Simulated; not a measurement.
# NC2H6, BLYP: a self-consistent calculation at fixed positions

Program: an electronic-structure code (development build), plane waves with its own PAW datasets. The system is an isolated atom, molecule or cluster in a periodic box.

## Input

Lengths are in Å, energies in eV and positions fractional. Keys for the starting density, mixing and convergence are left out.

```yaml
crystal:
  lattice:
    - [12.375308, 0.0, 0.0]
    - [0.0, 11.896235, 0.0]
    - [0.0, 0.0, 13.959403]
  atoms:
    - { symbol: "N", position: [0.54624311, 0.537471487, 0.507270697] }
    - { symbol: C, position: [0.520780376, 0.488173227, 0.411155245] }
    - { symbol: H, position: [0.447592688, 0.425372819, 0.418720944] }
    - { symbol: H, position: [0.508463201, 0.558120752, 0.36250371] }
    - { symbol: H, position: [0.591094214, 0.441490025, 0.392997178] }
    - { symbol: C, position: [0.466349991, 0.500206086, 0.579756267] }
    - { symbol: H, position: [0.408905786, 0.434571121, 0.537327423] }
    - { symbol: H, position: [0.513000633, 0.4556149, 0.63749629] }
    - { symbol: H, position: [0.417846989, 0.574627181, 0.606137983] }
kpoints:
  mp_grid: { grid: [1, 1, 1], shift: [0.0, 0.0, 0.0] }
magnetization:
  spin_polarized: false
scf:
  occupations: { method: fermi_dirac }
  lower_state_search: "off"
hamiltonian:
  pseudopotentials: { kind: paw }
  xc: blyp
total_charge: 1
basis:
  ecutwfc: 420
```

## Result

- Free energy: -975.9053 eV per cell, -108.4339 eV per atom (its zero depends on the PAW datasets)
- Energy extrapolated to zero smearing: -975.9008 eV per cell
- Valence electrons: 18
- k-points at the start of the run: 1
- Spin: not polarised

Electrons near each atom are the smooth valence density's integral over a sphere (radii in Å: N 1.02, C 1.06, H 0.66). The spheres may overlap, only waves up to 11 Å⁻¹ are summed, and the values aren't ionic charges.

| Atom | Electrons |
|---|---|
| N 1 | 4.77 |
| C 2 | 4.55 |
| H 3 | 0.78 |
| H 4 | 0.83 |
| H 5 | 0.86 |
| C 6 | 4.44 |
| H 7 | 0.75 |
| H 8 | 0.78 |
| H 9 | 0.76 |

Long-wave Fourier components of the smooth valence density, as its integral over the cell times exp(-iG·r), in electrons:

| h k l | d, Å | Re | Im |
|---|---|---|---|
| 0 0 1 | 13.959 | -15.5 | -0.21 |
| 1 0 0 | 12.375 | -16.7 | 0.48 |
| 0 1 0 | 11.896 | -16.9 | 0.24 |
| 1 0 1 | 9.260 | 15.4 | -0.26 |
| 1 0 -1 | 9.260 | 13.4 | -0.72 |
| 0 1 1 | 9.054 | 14.2 | -0.12 |
| 0 1 -1 | 9.054 | 14.9 | -0.48 |
| 1 1 0 | 8.576 | 15.5 | -0.74 |
| 1 -1 0 | 8.576 | 16.1 | -0.24 |
| 1 1 1 | 7.307 | -13.9 | 0.60 |
| 1 1 -1 | 7.307 | -12.5 | 0.99 |
| 1 -1 1 | 7.307 | -15.2 | -0.01 |
| 1 -1 -1 | 7.307 | -12.7 | 0.40 |
| 0 0 2 | 6.980 | 9.35 | 0.13 |

This state isn't known to be the ground state.
